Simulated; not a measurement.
# Sr4Cu6S4O4, PBE +U: a self-consistent calculation at fixed positions

Program: an electronic-structure code (development build), plane waves with its own PAW datasets. The cell matches entry 1521705 of the Crystallography Open Database, at 1.008 times its volume per atom.

## Input

Lengths are in Å, energies in eV and positions fractional. Keys for the starting density, mixing and convergence are left out.

```yaml
crystal:
  lattice:
    - [-1.96631485, 1.96631485, 9.13809692]
    - [1.96631485, -1.96631485, 9.13809692]
    - [3.9326297, 3.9326297, -18.27619385]
  atoms:
    - { symbol: Sr, position: [0.5921, 0.5921, 0.0] }
    - { symbol: Sr, position: [0.5921, 0.5921, 0.5] }
    - { symbol: Sr, position: [0.4079, 0.4079, 0.0] }
    - { symbol: Sr, position: [0.4079, 0.4079, 0.5] }
    - { symbol: Cu, position: [0.0, 0.0, 0.0] }
    - { symbol: Cu, position: [0.0, 0.0, 0.5] }
    - { symbol: S, position: [0.171, 0.171, 0.0] }
    - { symbol: S, position: [0.171, 0.171, 0.5] }
    - { symbol: S, position: [0.829, 0.829, 0.0] }
    - { symbol: S, position: [0.829, 0.829, 0.5] }
    - { symbol: Cu, position: [0.25, 0.75, 0.25] }
    - { symbol: Cu, position: [0.25, 0.75, 0.75] }
    - { symbol: Cu, position: [0.75, 0.25, 0.25] }
    - { symbol: Cu, position: [0.75, 0.25, 0.75] }
    - { symbol: O, position: [0.0, 0.5, 0.25] }
    - { symbol: O, position: [0.0, 0.5, 0.75] }
    - { symbol: O, position: [0.5, 0.0, 0.25] }
    - { symbol: O, position: [0.5, 0.0, 0.75] }
kpoints:
  mp_grid: { grid: [5, 5, 3], shift: [0.5, 0.5, 0.0] }
magnetization:
  spin_polarized: true
scf:
  occupations: { method: fermi_dirac }
hamiltonian:
  pseudopotentials: { kind: paw }
  xc: pbe
  hubbard:
    projectors: all-electron-ortho-atomic
    sites: [{ species: Cu, l: d, u: 4.43, j: 0.89 }]
basis:
  ecutwfc: 420
```

## Result

- Free energy: -59817.4691 eV per cell, -3323.1927 eV per atom (its zero depends on the PAW datasets)
- Energy extrapolated to zero smearing: -59817.4477 eV per cell
- Valence electrons: 202
- k-points at the start of the run: 38 (the crystal's symmetry wasn't imposed)
- Spin: collinear

Electrons near each atom are the smooth valence density's integral over a sphere (radii in Å: Sr 1.40, Cu 1.40, S 1.32, O 0.95). The spheres may overlap, only waves up to 11 Å⁻¹ are summed, and the values aren't ionic charges. The spin moments are the program's own, from other spheres that don't overlap.

| Atom | Electrons | Spin moment, μB |
|---|---|---|
| Sr 1 | 8.11 | 0.00 |
| Sr 2 | 8.11 | 0.00 |
| Sr 3 | 8.11 | 0.00 |
| Sr 4 | 8.11 | 0.00 |
| Cu 5 | 19.02 | 0.44 |
| Cu 6 | 19.02 | -0.44 |
| S 7 | 5.44 | 0.00 |
| S 8 | 5.44 | 0.00 |
| S 9 | 5.44 | 0.00 |
| S 10 | 5.44 | 0.00 |
| Cu 11 | 18.58 | 0.00 |
| Cu 12 | 18.58 | 0.00 |
| Cu 13 | 18.58 | 0.00 |
| Cu 14 | 18.58 | 0.00 |
| O 15 | 5.68 | 0.00 |
| O 16 | 5.68 | 0.00 |
| O 17 | 5.68 | 0.00 |
| O 18 | 5.68 | 0.00 |

Long-wave Fourier components of the smooth valence density, as its integral over the cell times exp(-iG·r), in electrons:

| h k l | d, Å | Re | Im |
|---|---|---|---|
| 1 1 -2 | 9.138 | -11.0 | 0.00 |
| 2 2 -4 | 4.569 | 96.7 | 0.00 |
| 1 0 -2 | 3.845 | 18.8 | 0.00 |
| 0 1 -2 | 3.845 | 18.8 | 0.00 |
| 0 1 0 | 3.845 | 18.8 | 0.00 |
| 1 0 0 | 3.845 | 18.8 | 0.00 |
| 2 1 -4 | 3.304 | 21.2 | 0.00 |
| 1 2 -4 | 3.304 | 21.2 | 0.00 |
| 2 1 -2 | 3.304 | 21.2 | 0.00 |
| 1 2 -2 | 3.304 | 21.2 | 0.00 |
| 3 3 -6 | 3.046 | -18.6 | 0.00 |
| 0 0 2 | 2.781 | -19.5 | 0.00 |
| 1 -1 0 | 2.781 | -19.5 | 0.00 |
| 3 2 -6 | 2.677 | 47.9 | 0.00 |

This state isn't known to be the ground state.
